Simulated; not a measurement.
# O6V4, r2SCAN: a self-consistent calculation at fixed positions

Program: an electronic-structure code (development build), plane waves with its own PAW datasets. The cell is strained, with displaced atoms. It was generated, and needn't be a real material.

## Input

Lengths are in Å, energies in eV and positions fractional. Keys for the starting density, mixing and convergence are left out.

```yaml
crystal:
  lattice:
    - [4.30673137, 2.50503751, 0.10348505]
    - [4.33871596, -2.56002899, 0.11399378]
    - [5.48339063, -0.02586319, -4.5621165]
  atoms:
    - { symbol: O, position: [0.17759291, 0.51957257, 0.24550983] }
    - { symbol: O, position: [0.51811619, 0.7936476, 0.25200218] }
    - { symbol: O, position: [0.80827925, 0.4950387, 0.75570452] }
    - { symbol: O, position: [0.50664206, 0.19026592, 0.7467521] }
    - { symbol: O, position: [0.19011438, 0.82299315, 0.74167648] }
    - { symbol: O, position: [0.82213888, 0.1942324, 0.23256865] }
    - { symbol: V, position: [0.76455124, 0.76863084, 0.95730635], spin: 2.0 }
    - { symbol: V, position: [0.22698121, 0.21492539, 0.5467047], spin: 2.0 }
    - { symbol: V, position: [0.22631059, 0.23271151, 0.04237598], spin: 2.0 }
    - { symbol: V, position: [0.7900299, 0.76711309, 0.45416678], spin: 2.0 }
kpoints:
  mp_grid: { grid: [5, 5, 4], shift: [0.5, 0.5, 0.5] }
magnetization:
  spin_polarized: true
scf:
  occupations: { method: gaussian, width: 0.0145 }
hamiltonian:
  pseudopotentials: { kind: paw }
  xc: r2scan
basis:
  ecutwfc: 500
```

## Result

- Free energy: -15079.0882 eV per cell, -1507.9088 eV per atom (its zero depends on the PAW datasets)
- Energy extrapolated to zero smearing: -15079.0882 eV per cell
- Valence electrons: 88
- k-points at the start of the run: 50
- Spin: collinear
- Total spin moment of the cell: about 0.0 μB

Electrons near each atom are the smooth valence density's integral over a sphere (radii in Å: O 0.95, V 1.40). The spheres may overlap, only waves up to 11 Å⁻¹ are summed, and the values aren't ionic charges. The spin moments are the program's own, from other spheres that don't overlap.

| Atom | Electrons | Spin moment, μB |
|---|---|---|
| O 1 | 5.79 | 0.01 |
| O 2 | 5.79 | 0.01 |
| O 3 | 5.80 | 0.00 |
| O 4 | 5.79 | 0.01 |
| O 5 | 6.24 | 0.03 |
| O 6 | 6.19 | 0.02 |
| V 7 | 14.13 | 0.70 |
| V 8 | 14.35 | -0.64 |
| V 9 | 14.30 | -0.66 |
| V 10 | 14.13 | 0.71 |

Long-wave Fourier components of the smooth valence density, as the integral over the cell of the density times exp(-iG·r), in electrons:

| h k l | d, Å | Re | Im |
|---|---|---|---|
| 0 0 1 | 4.699 | 0.62 | 0.07 |
| 1 1 1 | 4.221 | 0.20 | -0.34 |
| 0 1 1 | 4.138 | 0.47 | 0.41 |
| 1 0 1 | 4.105 | -0.46 | -0.23 |
| 0 1 0 | 3.806 | 2.41 | 0.58 |
| 1 0 0 | 3.764 | 4.09 | 0.67 |
| 1 1 2 | 3.545 | -37.8 | -1.22 |
| 1 1 0 | 2.848 | -27.8 | -1.14 |
| 0 1 2 | 2.688 | -10.8 | -1.27 |
| 1 0 2 | 2.685 | -10.3 | -0.88 |
| 1 -1 0 | 2.532 | 17.6 | -1.25 |
| 1 2 2 | 2.512 | -8.56 | 0.03 |
| 2 1 2 | 2.485 | -8.77 | 0.22 |
| 0 1 -1 | 2.424 | -1.94 | -1.66 |

A later search on this cell and these settings reached a state 1.1 meV per atom lower, so the state above isn't the ground state.
